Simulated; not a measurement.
# ScAu, PBEsol: a self-consistent calculation at fixed positions

Program: an electronic-structure code (development build), plane waves with its own PAW datasets. The cell matches entry 1510291 of the Crystallography Open Database, at 1.008 times its volume per atom.

## Input

Lengths are in Å, energies in eV and positions fractional. Keys for the starting density, mixing and convergence are left out.

```yaml
crystal:
  lattice:
    - [3.378366, 0.0, 0.0]
    - [0.0, 3.378366, 0.0]
    - [0.0, 0.0, 3.378366]
  atoms:
    - { symbol: Sc, position: [0.5, 0.5, 0.5] }
    - { symbol: Au, position: [0.0, 0.0, 0.0] }
kpoints:
  mp_grid: { grid: [5, 5, 5], shift: [0.0, 0.0, 0.0] }
magnetization:
  spin_polarized: false
scf:
  occupations: { method: fermi_dirac }
  lower_state_search: "off"
hamiltonian:
  pseudopotentials: { kind: paw }
  xc: pbesol
basis:
  ecutwfc: 420
```

## Result

- Free energy: -15120.1583 eV per cell, -7560.0791 eV per atom (its zero depends on the PAW datasets)
- Energy extrapolated to zero smearing: -15120.1364 eV per cell
- Valence electrons: 30
- k-points at the start of the run: 10
- Spin: not polarised

Electrons near each atom are the smooth valence density's integral over a sphere (radii in Å: Sc 1.40, Au 1.40). The spheres may overlap, only waves up to 11 Å⁻¹ are summed, and the values aren't ionic charges.

| Atom | Electrons |
|---|---|
| Sc 1 | 9.52 |
| Au 2 | 17.93 |

Long-wave Fourier components of the smooth valence density, as its integral over the cell times exp(-iG·r), in electrons:

| h k l | d, Å | Re | Im |
|---|---|---|---|
| 0 0 1 | 3.378 | 6.00 | 0.00 |
| 0 1 0 | 3.378 | 6.00 | 0.00 |
| 1 0 0 | 3.378 | 6.00 | 0.00 |
| 0 1 1 | 2.389 | 14.1 | 0.00 |
| 0 1 -1 | 2.389 | 14.1 | 0.00 |
| 1 0 1 | 2.389 | 14.1 | 0.00 |
| 1 0 -1 | 2.389 | 14.1 | 0.00 |
| 1 1 0 | 2.389 | 14.1 | 0.00 |
| 1 -1 0 | 2.389 | 14.1 | 0.00 |
| 1 1 1 | 1.950 | 2.68 | 0.00 |
| 1 1 -1 | 1.950 | 2.68 | 0.00 |
| 1 -1 1 | 1.950 | 2.68 | 0.00 |
| 1 -1 -1 | 1.950 | 2.68 | 0.00 |
| 0 0 2 | 1.689 | 8.09 | 0.00 |

This state isn't known to be the ground state.
